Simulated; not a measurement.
# Br4Rb2PI2, r2SCAN: a self-consistent calculation at fixed positions

Program: an electronic-structure code (development build), plane waves with its own PAW datasets. The cell is a crystal's, with a point defect. It was generated, and needn't be a real material.

## Input

Lengths are in Å, energies in eV and positions fractional. Keys for the starting density, mixing and convergence are left out.

```yaml
crystal:
  lattice:
    - [-4.437096, 4.135156, 4.41833]
    - [4.519936, -4.261213, 4.613035]
    - [4.319145, 4.143262, -4.535823]
  atoms:
    - { symbol: Br, position: [0.209954, 0.189882, 0.402679] }
    - { symbol: Br, position: [0.233542, 0.823047, 0.052014] }
    - { symbol: Br, position: [0.775071, 0.780629, 0.5988] }
    - { symbol: Br, position: [0.810211, 0.254592, 0.02083] }
    - { symbol: Rb, position: [0.204581, 0.727975, 0.509674] }
    - { symbol: Rb, position: [0.764663, 0.234852, 0.466099] }
    - { symbol: P, position: [0.386342, 0.314063, 0.998351] }
    - { symbol: I, position: [0.634668, 0.647227, 0.989108] }
    - { symbol: I, position: [0.016312, 0.020483, 0.018746] }
kpoints:
  mp_grid: { grid: [3, 3, 3], shift: [0.5, 0.5, 0.0] }
magnetization:
  spin_polarized: false
scf:
  occupations: { method: gaussian, width: 0.042 }
  lower_state_search: "off"
hamiltonian:
  pseudopotentials: { kind: paw }
  xc: r2scan
basis:
  ecutwfc: 500
```

## Result

- Free energy: -33545.1846 eV per cell, -3727.2427 eV per atom (its zero depends on the PAW datasets)
- Energy extrapolated to zero smearing: -33545.1763 eV per cell
- Valence electrons: 85
- k-points at the start of the run: 14
- Spin: not polarised

Electrons near each atom are the smooth valence density's integral over a sphere (radii in Å: Br 1.40, Rb 1.40, P 1.39, I 1.40). The spheres may overlap, only waves up to 11 Å⁻¹ are summed, and the values aren't ionic charges.

| Atom | Electrons |
|---|---|
| Br 1 | 6.31 |
| Br 2 | 6.13 |
| Br 3 | 6.16 |
| Br 4 | 6.06 |
| Rb 5 | 7.43 |
| Rb 6 | 7.43 |
| P 7 | 3.96 |
| I 8 | 15.06 |
| I 9 | 15.24 |

Long-wave Fourier components of the smooth valence density, as its integral over the cell times exp(-iG·r), in electrons:

| h k l | d, Å | Re | Im |
|---|---|---|---|
| 0 1 0 | 6.370 | 9.29 | 6.02 |
| 1 0 -1 | 6.261 | 6.27 | 9.82 |
| 0 1 -1 | 6.186 | 12.1 | 8.93 |
| 1 -1 0 | 6.123 | 20.1 | -1.51 |
| 1 0 0 | 6.017 | 9.21 | 7.04 |
| 0 0 1 | 5.959 | 20.8 | -4.21 |
| 1 1 -1 | 4.514 | 15.6 | -12.8 |
| 1 -1 -1 | 4.418 | 25.0 | -2.88 |
| 1 -1 1 | 4.137 | 22.8 | 1.63 |
| 0 2 -1 | 3.691 | 16.1 | -5.95 |
| 1 -2 0 | 3.651 | 1.93 | -7.53 |
| 1 1 -2 | 3.613 | 17.6 | -8.30 |
| 1 1 0 | 3.584 | 18.0 | -13.3 |
| 2 0 -1 | 3.578 | 19.2 | -7.88 |

This state isn't known to be the ground state.
